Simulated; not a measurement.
# As2Na6, PBE: a self-consistent calculation at fixed positions

Program: an electronic-structure code (development build), plane waves with its own PAW datasets. The cell is a slab in vacuum. It was generated, and needn't be a real material.

## Input

Lengths are in Å, energies in eV and positions fractional. Keys for the starting density, mixing and convergence are left out.

```yaml
crystal:
  lattice:
    - [9.251393, 0.0, 0.0]
    - [-0.002264, 5.23771, 0.0]
    - [0.0, 0.0, 16.373315]
  atoms:
    - { symbol: As, position: [0.255715, 0.920326, 0.230039] }
    - { symbol: As, position: [0.741917, 0.410098, 0.134624] }
    - { symbol: Na, position: [0.243589, 0.906032, 0.053462] }
    - { symbol: Na, position: [0.762773, 0.89851, 0.048139] }
    - { symbol: Na, position: [0.585323, 0.914575, 0.234401] }
    - { symbol: Na, position: [0.074875, 0.407349, 0.137037] }
    - { symbol: Na, position: [0.91418, 0.931463, 0.234459] }
    - { symbol: Na, position: [0.420368, 0.412129, 0.135429] }
kpoints:
  mp_grid: { grid: [2, 4, 1], shift: [0.0, 0.5, 0.0] }
magnetization:
  spin_polarized: false
scf:
  occupations: { method: fermi_dirac }
  lower_state_search: "off"
hamiltonian:
  pseudopotentials: { kind: paw }
  xc: pbe
basis:
  ecutwfc: 420
```

## Result

- Free energy: -18631.0729 eV per cell, -2328.8841 eV per atom (its zero depends on the PAW datasets)
- Energy extrapolated to zero smearing: -18631.0392 eV per cell
- Valence electrons: 84
- k-points at the start of the run: 4
- Spin: not polarised

Electrons near each atom are the smooth valence density's integral over a sphere (radii in Å: As 1.40, Na 1.40). The spheres may overlap, only waves up to 11 Å⁻¹ are summed, and the values aren't ionic charges.

| Atom | Electrons |
|---|---|
| As 1 | 13.75 |
| As 2 | 13.83 |
| Na 3 | 8.25 |
| Na 4 | 8.22 |
| Na 5 | 8.20 |
| Na 6 | 8.23 |
| Na 7 | 8.19 |
| Na 8 | 8.24 |

Long-wave Fourier components of the smooth valence density, as the integral over the cell of the density times exp(-iG·r), in electrons:

| h k l | d, Å | Re | Im |
|---|---|---|---|
| 0 0 1 | 16.373 | 41.8 | -62.5 |
| 1 0 0 | 9.251 | -0.13 | 0.69 |
| 0 0 2 | 8.187 | -21.1 | -48.1 |
| 1 0 1 | 8.055 | -0.80 | 4.25 |
| 1 0 -1 | 8.055 | 1.65 | 3.02 |
| 1 0 2 | 6.131 | 5.18 | 5.12 |
| 1 0 -2 | 6.131 | -2.79 | 4.82 |
| 0 0 3 | 5.458 | -25.0 | -1.79 |
| 0 1 0 | 5.238 | 13.5 | 6.93 |
| 0 1 1 | 4.989 | 3.45 | -10.9 |
| 0 1 -1 | 4.989 | -5.71 | 10.5 |
| 1 0 3 | 4.701 | 8.17 | -2.09 |
| 1 0 -3 | 4.701 | -6.08 | -0.69 |
| 2 0 0 | 4.626 | -24.4 | 0.50 |

This state isn't known to be the ground state.
